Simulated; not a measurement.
# LaS, Hartree-Fock: a self-consistent calculation at fixed positions

Program: an electronic-structure code (development build), plane waves with its own PAW datasets. The cell is a known structure type with other elements put in, at an estimated volume. It was generated, and needn't be a real material.

## Input

Lengths are in Å, energies in eV and positions fractional. Keys for the starting density, mixing and convergence are left out.

```yaml
crystal:
  lattice:
    - [0.0, 2.945393, 2.945393]
    - [2.945393, 0.0, 2.945393]
    - [2.945393, 2.945393, 0.0]
  atoms:
    - { symbol: La, position: [0.0, 0.0, 0.0] }
    - { symbol: S, position: [0.5, 0.5, 0.5] }
kpoints:
  mp_grid: { grid: [3, 3, 3], shift: [0, 0, 0] }
magnetization:
  spin_polarized: false
scf:
  occupations: { method: fermi_dirac }
hamiltonian:
  pseudopotentials: { kind: paw }
  xc: hf
basis:
  ecutwfc: 420
```

## Result

The hybrid ran on the mesh above. Its free energy and density were then corrected to a 5×5×5 mesh, by adding the change that a PBE run showed between the two meshes.

- Free energy: -7071.3592 eV per cell, -3535.6796 eV per atom (its zero depends on the PAW datasets)
- Valence electrons: 17
- k-points at the start of the run: 4
- Spin: not polarised

Electrons near each atom are the smooth valence density's integral over a sphere (radii in Å: La 1.40, S 1.32). The spheres may overlap, only waves up to 11 Å⁻¹ are summed, and the values aren't ionic charges.

| Atom | Electrons |
|---|---|
| La 1 | 8.07 |
| S 2 | 5.55 |

Long-wave Fourier components of the smooth valence density, as its integral over the cell times exp(-iG·r), in electrons:

| h k l | d, Å | Re | Im |
|---|---|---|---|
| 0 0 1 | 3.401 | 1.47 | 0.00 |
| 0 1 0 | 3.401 | 1.47 | 0.00 |
| 1 0 0 | 3.401 | 1.47 | 0.00 |
| 1 1 1 | 3.401 | 1.47 | 0.00 |
| 0 1 1 | 2.945 | 6.38 | 0.00 |
| 1 0 1 | 2.945 | 6.38 | 0.00 |
| 1 1 0 | 2.945 | 6.38 | 0.00 |
| 0 1 -1 | 2.083 | 2.54 | 0.00 |
| 1 0 -1 | 2.083 | 2.54 | 0.00 |
| 1 1 2 | 2.083 | 2.54 | 0.00 |
| 1 2 1 | 2.083 | 2.54 | 0.00 |
| 1 -1 0 | 2.083 | 2.54 | 0.00 |
| 2 1 1 | 2.083 | 2.54 | 0.00 |
| 0 1 2 | 1.776 | 0.49 | 0.00 |

A later search on this cell and these settings reached a lower state, so the state above isn't the ground state.
